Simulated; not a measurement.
# Cl6Si2, a composed functional: a self-consistent calculation at fixed positions

Program: an electronic-structure code (development build), plane waves with its own PAW datasets. The cell is a known structure type with other elements put in, then strained and with its atoms displaced. It was generated, and needn't be a real material.

## Input

Lengths are in Å, energies in eV and positions fractional. Keys for the starting density, mixing and convergence are left out.

```yaml
crystal:
  lattice:
    - [6.112994, -0.055637, -0.036771]
    - [-3.10468, 5.273604, 0.026922]
    - [-3.110552, 1.786598, 6.378924]
  atoms:
    - { symbol: Cl, position: [0.784286, 0.919586, 0.274883] }
    - { symbol: Cl, position: [0.068907, 0.587739, 0.270616] }
    - { symbol: Cl, position: [0.413414, 0.217516, 0.254239] }
    - { symbol: Cl, position: [0.257208, 0.083131, 0.757924] }
    - { symbol: Cl, position: [0.927694, 0.373871, 0.773978] }
    - { symbol: Cl, position: [0.580538, 0.739733, 0.766928] }
    - { symbol: Si, position: [0.054088, 0.933111, 0.167666] }
    - { symbol: Si, position: [0.941629, 0.060157, 0.830222] }
kpoints:
  mp_grid: { grid: [4, 4, 3], shift: [0.5, 0.0, 0.5] }
magnetization:
  spin_polarized: false
scf:
  occupations: { method: fermi_dirac }
  lower_state_search: "off"
hamiltonian:
  pseudopotentials: { kind: paw }
  xc: { exchange: rpbe, correlation: pbe }
basis:
  ecutwfc: 420
```

## Result

- Free energy: -7784.7948 eV per cell, -973.0994 eV per atom (its zero depends on the PAW datasets)
- Energy extrapolated to zero smearing: -7784.7948 eV per cell
- Valence electrons: 50
- k-points at the start of the run: 24
- Spin: not polarised

Electrons near each atom are the smooth valence density's integral over a sphere (radii in Å: Cl 1.28, Si 1.40). The spheres may overlap, only waves up to 11 Å⁻¹ are summed, and the values aren't ionic charges.

| Atom | Electrons |
|---|---|
| Cl 1 | 6.31 |
| Cl 2 | 6.38 |
| Cl 3 | 6.34 |
| Cl 4 | 6.26 |
| Cl 5 | 6.48 |
| Cl 6 | 6.29 |
| Si 7 | 4.61 |
| Si 8 | 4.69 |

Long-wave Fourier components of the smooth valence density, as its integral over the cell times exp(-iG·r), in electrons:

| h k l | d, Å | Re | Im |
|---|---|---|---|
| 0 0 1 | 6.357 | 2.87 | -0.05 |
| 1 -1 -1 | 5.143 | 7.69 | -0.33 |
| 0 1 0 | 5.053 | 6.32 | -0.85 |
| 1 0 0 | 5.041 | 5.77 | -0.19 |
| 1 -1 0 | 4.625 | 3.67 | -0.20 |
| 1 0 -1 | 4.609 | 2.30 | 1.48 |
| 0 1 1 | 4.602 | 4.17 | -1.25 |
| 1 -1 -2 | 3.573 | 1.80 | 0.95 |
| 0 1 -1 | 3.523 | -0.90 | -0.18 |
| 1 0 1 | 3.511 | 0.69 | -1.23 |
| 0 0 2 | 3.179 | -22.9 | 4.57 |
| 1 0 -2 | 3.097 | 0.12 | -0.90 |
| 0 1 2 | 3.089 | -2.09 | 0.55 |
| 1 -1 1 | 3.083 | -2.76 | 0.37 |

This state isn't known to be the ground state.
